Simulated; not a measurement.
# F6Rb2Th, r2SCAN with spin-orbit coupling: a self-consistent calculation at fixed positions

Program: an electronic-structure code (development build), plane waves with its own PAW datasets. The cell is strained, with displaced atoms. It was generated, and needn't be a real material.

## Input

Lengths are in Å, energies in eV and positions fractional. Keys for the starting density, mixing and convergence are left out.

```yaml
crystal:
  lattice:
    - [3.391856, 6.022066, -0.128318]
    - [-3.492515, 6.080182, -0.332304]
    - [0.114054, -0.148694, 3.613542]
  atoms:
    - { symbol: F, position: [0.220111, 0.78974, 0.455874] }
    - { symbol: F, position: [0.751869, 0.020072, 0.46801] }
    - { symbol: F, position: [0.982156, 0.215934, 0.465238] }
    - { symbol: Rb, position: [0.349218, 0.341294, 0.490289] }
    - { symbol: Rb, position: [0.660312, 0.642926, 0.510862] }
    - { symbol: F, position: [0.619815, 0.360202, 0.008118] }
    - { symbol: F, position: [0.350295, 0.999625, 0.994154] }
    - { symbol: F, position: [0.97583, 0.641208, 0.025839] }
    - { symbol: Th, position: [0.979304, 0.003631, 0.009537] }
kpoints:
  mp_grid: { grid: [3, 3, 5], shift: [0.5, 0.5, 0.0] }
magnetization:
  noncollinear: true
  spin_orbit: true
scf:
  occupations: { method: fermi_dirac }
hamiltonian:
  pseudopotentials: { kind: paw_fr }
  xc: r2scan
basis:
  ecutwfc: 500
```

## Result

- Free energy: -24635.6779 eV per cell, -2737.2975 eV per atom (its zero depends on the PAW datasets)
- Energy extrapolated to zero smearing: -24635.6779 eV per cell
- Valence electrons: 72
- k-points at the start of the run: 23
- Spin: spinor wavefunctions, with every site's spin moment under 0.01 μB

Electrons near each atom are the smooth valence density's integral over a sphere (radii in Å: F 0.96, Rb 1.40, Th 1.40). The spheres may overlap, only waves up to 11 Å⁻¹ are summed, and the values aren't ionic charges.

| Atom | Electrons |
|---|---|
| F 1 | 6.77 |
| F 2 | 6.79 |
| F 3 | 6.81 |
| Rb 4 | 7.51 |
| Rb 5 | 7.50 |
| F 6 | 6.74 |
| F 7 | 6.70 |
| F 8 | 6.71 |
| Th 9 | 8.48 |

Long-wave Fourier components of the smooth valence density, as its integral over the cell times exp(-iG·r), in electrons:

| h k l | d, Å | Re | Im |
|---|---|---|---|
| 1 1 0 | 6.036 | 10.8 | 0.58 |
| 0 1 0 | 6.007 | 8.00 | -1.40 |
| 1 0 0 | 5.940 | 6.06 | 2.32 |
| 0 0 1 | 3.600 | -4.60 | -5.51 |
| 1 2 0 | 3.493 | 5.86 | -6.60 |
| 2 1 0 | 3.453 | 0.13 | 3.33 |
| 1 -1 0 | 3.437 | 2.31 | -6.79 |
| 0 1 -1 | 3.221 | -0.13 | 2.10 |
| 1 1 -1 | 3.205 | -3.80 | 2.59 |
| 1 0 1 | 3.098 | 0.25 | -2.88 |
| 1 0 -1 | 3.061 | 0.51 | 2.29 |
| 2 2 0 | 3.018 | -2.56 | -0.80 |
| 0 2 0 | 3.004 | 0.14 | -1.43 |
| 1 1 1 | 2.991 | -1.74 | -1.62 |

This state isn't known to be the ground state.
